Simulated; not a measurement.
# Se4TlIn2, PBE: a self-consistent calculation at fixed positions

Program: an electronic-structure code (development build), plane waves with its own PAW datasets. The cell is a known structure type with other elements put in, at an estimated volume. It was generated, and needn't be a real material.

## Input

Lengths are in Å, energies in eV and positions fractional. Keys for the starting density, mixing and convergence are left out.

```yaml
crystal:
  lattice:
    - [0.0, 5.771944, 0.0]
    - [5.771944, 0.0, 0.0]
    - [2.885972, 2.885972, -5.908132]
  atoms:
    - { symbol: Se, position: [0.367, 0.407, 0.726] }
    - { symbol: Se, position: [0.593, 0.093, 0.274] }
    - { symbol: Se, position: [0.907, 0.867, 0.726] }
    - { symbol: Se, position: [0.133, 0.633, 0.274] }
    - { symbol: Tl, position: [0.0, 0.0, 0.0] }
    - { symbol: In, position: [0.75, 0.25, 0.5] }
    - { symbol: In, position: [0.5, 0.5, 0.0] }
kpoints:
  mp_grid: { grid: [4, 4, 3], shift: [0.5, 0.5, 0.5] }
magnetization:
  spin_polarized: false
scf:
  occupations: { method: fermi_dirac }
  lower_state_search: "off"
hamiltonian:
  pseudopotentials: { kind: paw }
  xc: pbe
basis:
  ecutwfc: 420
```

## Result

- Free energy: -44518.1620 eV per cell, -6359.7374 eV per atom (its zero depends on the PAW datasets)
- Energy extrapolated to zero smearing: -44518.1227 eV per cell
- Valence electrons: 103
- k-points at the start of the run: 24
- Spin: not polarised

Electrons near each atom are the smooth valence density's integral over a sphere (radii in Å: Se 1.40, Tl 1.40, In 1.40). The spheres may overlap, only waves up to 11 Å⁻¹ are summed, and the values aren't ionic charges.

| Atom | Electrons |
|---|---|
| Se 1 | 15.07 |
| Se 2 | 15.07 |
| Se 3 | 15.07 |
| Se 4 | 15.07 |
| Tl 5 | 11.48 |
| In 6 | 11.54 |
| In 7 | 11.52 |

Long-wave Fourier components of the smooth valence density, as its integral over the cell times exp(-iG·r), in electrons:

| h k l | d, Å | Re | Im |
|---|---|---|---|
| 0 0 1 | 5.908 | 2.10 | 0.00 |
| 0 1 0 | 5.186 | -0.24 | -5.12 |
| 0 1 1 | 5.186 | -0.24 | 5.12 |
| 1 0 0 | 5.186 | -0.24 | 5.12 |
| 1 0 1 | 5.186 | -0.24 | -5.12 |
| 1 1 1 | 4.081 | 8.11 | 0.00 |
| 1 -1 0 | 4.081 | 8.11 | 0.00 |
| 1 1 0 | 3.358 | 24.3 | 45.5 |
| 1 1 2 | 3.358 | 24.3 | -45.5 |
| 1 -1 1 | 3.358 | 24.3 | 45.5 |
| 1 -1 -1 | 3.358 | 24.3 | -45.5 |
| 0 1 2 | 3.253 | -0.51 | -10.9 |
| 0 1 -1 | 3.253 | -0.51 | 10.9 |
| 1 0 2 | 3.253 | -0.51 | 10.9 |

This state isn't known to be the ground state.
